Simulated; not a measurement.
# W8S15Se, r2SCAN: a self-consistent calculation at fixed positions

Program: an electronic-structure code (development build), plane waves with its own PAW datasets. The cell is a crystal's, with a point defect. It was generated, and needn't be a real material.

## Input

Lengths are in Å, energies in eV and positions fractional. Keys for the starting density, mixing and convergence are left out.

```yaml
crystal:
  lattice:
    - [6.387469, 1.711466, -5.93595]
    - [-3.310695, 5.500242, -0.011635]
    - [3.254491, 3.621271, 6.056882]
  atoms:
    - { symbol: W, position: [0.999812, 0.004007, 0.997346] }
    - { symbol: W, position: [0.000717, 0.511204, 0.003183] }
    - { symbol: W, position: [0.237169, 0.752519, 0.247035] }
    - { symbol: W, position: [0.239935, 0.252, 0.236205] }
    - { symbol: W, position: [0.504583, 0.49222, 0.495817] }
    - { symbol: W, position: [0.499126, 0.997543, 0.493544] }
    - { symbol: W, position: [0.742509, 0.243895, 0.733629] }
    - { symbol: W, position: [0.745195, 0.729941, 0.750792] }
    - { symbol: S, position: [0.188063, 0.315301, 0.933602] }
    - { symbol: S, position: [0.185407, 0.815822, 0.95428] }
    - { symbol: S, position: [0.447412, 0.065957, 0.171558] }
    - { symbol: S, position: [0.442559, 0.550644, 0.177824] }
    - { symbol: S, position: [0.684343, 0.816598, 0.443155] }
    - { symbol: S, position: [0.692678, 0.300895, 0.433643] }
    - { symbol: Se, position: [0.933333, 0.560846, 0.672079] }
    - { symbol: S, position: [0.930539, 0.055276, 0.690684] }
    - { symbol: S, position: [0.225411, 0.929913, 0.47364] }
    - { symbol: S, position: [0.220942, 0.425083, 0.48151] }
    - { symbol: S, position: [0.46411, 0.682735, 0.731766] }
    - { symbol: S, position: [0.468344, 0.178387, 0.741883] }
    - { symbol: S, position: [0.729216, 0.44419, 0.99378] }
    - { symbol: S, position: [0.728722, 0.926572, 0.977284] }
    - { symbol: S, position: [0.981828, 0.178513, 0.234564] }
    - { symbol: S, position: [0.991328, 0.705504, 0.237421] }
kpoints:
  mp_grid: { grid: [2, 3, 3], shift: [0.5, 0.5, 0.5] }
magnetization:
  spin_polarized: false
scf:
  occupations: { method: fermi_dirac }
hamiltonian:
  pseudopotentials: { kind: paw }
  xc: r2scan
basis:
  ecutwfc: 500
```

## Result

- Free energy: -102261.4784 eV per cell, -4260.8949 eV per atom (its zero depends on the PAW datasets)
- Energy extrapolated to zero smearing: -102261.4772 eV per cell
- Valence electrons: 218
- k-points at the start of the run: 9
- Spin: not polarised

Electrons near each atom are the smooth valence density's integral over a sphere (radii in Å: W 1.40, S 1.32, Se 1.40). The spheres may overlap, only waves up to 11 Å⁻¹ are summed, and the values aren't ionic charges.

| Atom | Electrons |
|---|---|
| W 1 | 12.89 |
| W 2 | 12.74 |
| W 3 | 12.99 |
| W 4 | 12.80 |
| W 5 | 12.59 |
| W 6 | 12.72 |
| W 7 | 12.76 |
| W 8 | 12.82 |
| S 9 | 5.65 |
| S 10 | 5.85 |
| S 11 | 5.43 |
| S 12 | 5.49 |
| S 13 | 5.70 |
| S 14 | 5.69 |
| Se 15 | 15.47 |
| S 16 | 5.67 |
| S 17 | 5.63 |
| S 18 | 5.48 |
| S 19 | 5.46 |
| S 20 | 5.45 |
| S 21 | 5.52 |
| S 22 | 5.57 |
| S 23 | 5.66 |
| S 24 | 5.82 |

Long-wave Fourier components of the smooth valence density, as its integral over the cell times exp(-iG·r), in electrons:

| h k l | d, Å | Re | Im |
|---|---|---|---|
| 1 0 0 | 8.658 | 10.1 | 3.81 |
| 0 0 1 | 7.606 | -3.78 | 6.94 |
| 0 1 0 | 6.203 | -8.63 | 3.86 |
| 1 0 -1 | 6.008 | 89.6 | -10.2 |
| 1 -1 0 | 5.554 | -5.95 | -9.40 |
| 1 0 1 | 5.460 | -8.69 | 0.26 |
| 0 1 1 | 5.235 | 1.06 | -8.85 |
| 1 -1 -1 | 5.000 | 0.61 | 7.36 |
| 1 1 0 | 4.651 | -8.77 | 0.63 |
| 0 1 -1 | 4.470 | 6.98 | 7.98 |
| 2 0 0 | 4.329 | 6.25 | 1.46 |
| 1 -1 1 | 4.103 | 10.8 | -2.25 |
| 1 1 1 | 4.094 | 4.16 | -8.46 |
| 2 0 -1 | 3.928 | 7.71 | -6.57 |

This state isn't known to be the ground state.
